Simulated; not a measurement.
# TeBaTb2O5, PBEsol +U: a self-consistent calculation at fixed positions

Program: an electronic-structure code (development build), plane waves with its own PAW datasets. The cell is a known structure type with other elements put in, at an estimated volume. It was generated, and needn't be a real material.

## Input

Lengths are in Å, energies in eV and positions fractional. Keys for the starting density, mixing and convergence are left out.

```yaml
crystal:
  lattice:
    - [0.0, 6.189383, 0.0]
    - [4.036972, 0.0, 0.0]
    - [2.018486, 3.094692, -6.086405]
  atoms:
    - { symbol: Te, position: [0.5, 0.5, 0.0] }
    - { symbol: Ba, position: [0.0, 0.0, 0.0] }
    - { symbol: Tb, position: [0.7028, 0.2028, 0.5944] }
    - { symbol: Tb, position: [0.2972, 0.7972, 0.4056] }
    - { symbol: O, position: [0.086, 0.325, 0.35] }
    - { symbol: O, position: [0.564, 0.325, 0.35] }
    - { symbol: O, position: [0.914, 0.675, 0.65] }
    - { symbol: O, position: [0.436, 0.675, 0.65] }
    - { symbol: O, position: [0.5, 0.0, 0.0] }
kpoints:
  mp_grid: { grid: [3, 5, 3], shift: [0.0, 0.0, 0.5] }
magnetization:
  spin_polarized: false
scf:
  occupations: { method: cold, width: 0.0412 }
hamiltonian:
  pseudopotentials: { kind: paw }
  xc: pbesol
  hubbard:
    projectors: all-electron-ortho-atomic
    sites: [{ species: Tb, l: f, u: 7.0, j: 0.57 }]
total_charge: 1
basis:
  ecutwfc: 420
```

## Result

- Free energy: -35248.5687 eV per cell, -3916.5076 eV per atom (its zero depends on the PAW datasets)
- Energy extrapolated to zero smearing: -35248.5684 eV per cell
- Valence electrons: 93
- k-points at the start of the run: 23 (the crystal's symmetry wasn't imposed)
- Spin: not polarised

Electrons near each atom are the smooth valence density's integral over a sphere (radii in Å: Te 1.40, Ba 1.40, Tb 1.40, O 0.95). The spheres may overlap, only waves up to 11 Å⁻¹ are summed, and the values aren't ionic charges.

| Atom | Electrons |
|---|---|
| Te 1 | 14.13 |
| Ba 2 | 7.24 |
| Tb 3 | 16.77 |
| Tb 4 | 16.77 |
| O 5 | 5.54 |
| O 6 | 5.54 |
| O 7 | 5.54 |
| O 8 | 5.54 |
| O 9 | 5.75 |

Eigenvalues of the Hubbard occupation matrices (for one spin):

- Tb 3 4f: 0.01 0.02 0.02 1.00 1.00 1.00 1.00
- Tb 4 4f: 0.01 0.02 0.02 1.00 1.00 1.00 1.00

Long-wave Fourier components of the smooth valence density, as its integral over the cell times exp(-iG·r), in electrons:

| h k l | d, Å | Re | Im |
|---|---|---|---|
| 0 0 1 | 6.086 | -14.0 | 0.00 |
| 1 0 1 | 5.517 | -21.8 | 0.00 |
| 1 0 0 | 5.517 | -21.8 | 0.00 |
| 0 1 0 | 3.832 | -2.69 | -0.01 |
| 0 1 1 | 3.832 | -2.69 | -0.01 |
| 1 0 2 | 3.393 | 10.1 | 0.00 |
| 1 0 -1 | 3.393 | 10.1 | 0.00 |
| 1 1 1 | 3.381 | -14.2 | 0.01 |
| 1 -1 0 | 3.381 | -14.2 | -0.01 |
| 2 0 1 | 3.095 | 22.7 | 0.00 |
| 0 0 2 | 3.043 | 20.5 | 0.00 |
| 1 1 2 | 2.956 | 26.2 | -0.01 |
| 1 -1 1 | 2.956 | 26.2 | 0.01 |
| 1 1 0 | 2.956 | 26.2 | -0.01 |

This state isn't known to be the ground state.
